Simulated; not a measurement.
# C4OH10, a composed functional: a self-consistent calculation at fixed positions

Program: an electronic-structure code (development build), plane waves with its own PAW datasets. The system is an isolated atom, molecule or cluster in a periodic box.

## Input

Lengths are in Å, energies in eV and positions fractional. Keys for the starting density, mixing and convergence are left out.

```yaml
crystal:
  lattice:
    - [13.374903, 0.0, 0.0]
    - [0.0, 11.82476, 0.0]
    - [0.0, 0.0, 10.843936]
  atoms:
    - { symbol: C, position: [0.58503802, 0.490283229, 0.430575626] }
    - { symbol: C, position: [0.622659087, 0.411226505, 0.535851918] }
    - { symbol: C, position: [0.524314413, 0.583698235, 0.474591788] }
    - { symbol: O, position: [0.428000752, 0.573534231, 0.450542635] }
    - { symbol: C, position: [0.386161734, 0.493787929, 0.527336752] }
    - { symbol: H, position: [0.651739995, 0.511811619, 0.379462401] }
    - { symbol: H, position: [0.535217469, 0.42843874, 0.384874096] }
    - { symbol: H, position: [0.692344226, 0.377635762, 0.511756385] }
    - { symbol: H, position: [0.561652541, 0.347987295, 0.564171383] }
    - { symbol: H, position: [0.632350527, 0.468793856, 0.610651478] }
    - { symbol: H, position: [0.558988931, 0.652012705, 0.428610627] }
    - { symbol: H, position: [0.540900571, 0.589328185, 0.576939144] }
    - { symbol: H, position: [0.422131041, 0.406238913, 0.513951028] }
    - { symbol: H, position: [0.307655774, 0.487972971, 0.513514162] }
    - { symbol: H, position: [0.387742933, 0.519929692, 0.620537599] }
kpoints:
  mp_grid: { grid: [1, 1, 1], shift: [0.0, 0.0, 0.0] }
magnetization:
  spin_polarized: false
scf:
  occupations: { method: gaussian, width: 0.0656 }
  lower_state_search: "off"
hamiltonian:
  pseudopotentials: { kind: paw }
  xc: { exchange: r2scan, correlation: pbe }
basis:
  ecutwfc: 500
```

## Result

- Free energy: -1736.0309 eV per cell, -115.7354 eV per atom (its zero depends on the PAW datasets)
- Energy extrapolated to zero smearing: -1736.0309 eV per cell
- Valence electrons: 32
- k-points at the start of the run: 1
- Spin: not polarised

Electrons near each atom are the smooth valence density's integral over a sphere (radii in Å: C 1.06, O 0.95, H 0.66). The spheres may overlap, only waves up to 11 Å⁻¹ are summed, and the values aren't ionic charges.

| Atom | Electrons |
|---|---|
| C 1 | 4.78 |
| C 2 | 4.64 |
| C 3 | 5.24 |
| O 4 | 6.18 |
| C 5 | 4.91 |
| H 6 | 0.90 |
| H 7 | 0.87 |
| H 8 | 0.94 |
| H 9 | 0.82 |
| H 10 | 0.93 |
| H 11 | 0.95 |
| H 12 | 0.86 |
| H 13 | 0.83 |
| H 14 | 0.93 |
| H 15 | 0.94 |

Long-wave Fourier components of the smooth valence density, as its integral over the cell times exp(-iG·r), in electrons:

| h k l | d, Å | Re | Im |
|---|---|---|---|
| 1 0 0 | 13.375 | -25.5 | 1.73 |
| 0 1 0 | 11.825 | -27.8 | 0.99 |
| 0 0 1 | 10.844 | -28.7 | -1.94 |
| 1 1 0 | 8.859 | 24.8 | -2.78 |
| 1 -1 0 | 8.859 | 19.3 | 0.93 |
| 1 0 1 | 8.423 | 23.3 | 0.87 |
| 1 0 -1 | 8.423 | 22.4 | -3.28 |
| 0 1 1 | 7.992 | 26.7 | 0.87 |
| 0 1 -1 | 7.992 | 23.0 | -2.73 |
| 1 1 1 | 6.861 | -24.4 | 0.57 |
| 1 1 -1 | 6.861 | -20.2 | 3.91 |
| 1 -1 1 | 6.861 | -16.4 | -3.39 |
| 1 -1 -1 | 6.861 | -18.0 | 0.83 |
| 2 0 0 | 6.688 | 11.1 | -2.02 |

This state isn't known to be the ground state.
